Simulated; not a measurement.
# ThCl6Cs2, PBE: a self-consistent calculation at fixed positions

Program: an electronic-structure code (development build), plane waves with its own PAW datasets. The cell matches entry 2310668 of the Crystallography Open Database, at 1.018 times its volume per atom.

## Input

Lengths are in Å, energies in eV and positions fractional. Keys for the starting density, mixing and convergence are left out.

```yaml
crystal:
  lattice:
    - [7.659508, 0.0, 0.0]
    - [-3.829754, 6.633331, 0.0]
    - [0.0, 0.0, 6.074088]
  atoms:
    - { symbol: Th, position: [0.0, 0.0, 0.0] }
    - { symbol: Cl, position: [0.178, 0.822, 0.256] }
    - { symbol: Cl, position: [0.178, 0.356, 0.256] }
    - { symbol: Cl, position: [0.644, 0.822, 0.256] }
    - { symbol: Cl, position: [0.822, 0.178, 0.744] }
    - { symbol: Cl, position: [0.356, 0.178, 0.744] }
    - { symbol: Cl, position: [0.822, 0.644, 0.744] }
    - { symbol: Cs, position: [0.3333, 0.6667, 0.75] }
    - { symbol: Cs, position: [0.6667, 0.3333, 0.25] }
kpoints:
  mp_grid: { grid: [3, 3, 3], shift: [0.0, 0.0, 0.5] }
magnetization:
  spin_polarized: false
scf:
  occupations: { method: fermi_dirac }
  lower_state_search: "off"
hamiltonian:
  pseudopotentials: { kind: paw }
  xc: pbe
basis:
  ecutwfc: 420
```

## Result

- Free energy: -31071.2471 eV per cell, -3452.3608 eV per atom (its zero depends on the PAW datasets)
- Energy extrapolated to zero smearing: -31071.2471 eV per cell
- Valence electrons: 72
- k-points at the start of the run: 10
- Spin: not polarised

Electrons near each atom are the smooth valence density's integral over a sphere (radii in Å: Th 1.40, Cl 1.28, Cs 1.40). The spheres may overlap, only waves up to 11 Å⁻¹ are summed, and the values aren't ionic charges.

| Atom | Electrons |
|---|---|
| Th 1 | 8.36 |
| Cl 2 | 6.19 |
| Cl 3 | 6.19 |
| Cl 4 | 6.19 |
| Cl 5 | 6.19 |
| Cl 6 | 6.19 |
| Cl 7 | 6.19 |
| Cs 8 | 6.68 |
| Cs 9 | 6.68 |

Long-wave Fourier components of the smooth valence density, as its integral over the cell times exp(-iG·r), in electrons:

| h k l | d, Å | Re | Im |
|---|---|---|---|
| 1 0 0 | 6.633 | 5.26 | 0.00 |
| 0 1 0 | 6.633 | 5.26 | 0.00 |
| 1 -1 0 | 6.633 | 5.25 | 0.00 |
| 0 0 1 | 6.074 | 7.18 | 0.00 |
| 1 0 1 | 4.480 | 5.05 | 0.00 |
| 1 0 -1 | 4.480 | 7.99 | 0.00 |
| 0 1 1 | 4.480 | 7.99 | 0.00 |
| 0 1 -1 | 4.480 | 5.05 | 0.00 |
| 1 -1 1 | 4.480 | 8.00 | 0.00 |
| 1 -1 -1 | 4.480 | 5.05 | 0.00 |
| 1 1 0 | 3.830 | 5.47 | 0.00 |
| 1 -2 0 | 3.830 | 5.47 | 0.00 |
| 2 -1 0 | 3.830 | 5.47 | 0.00 |
| 2 0 0 | 3.317 | -11.0 | 0.00 |

This state isn't known to be the ground state.
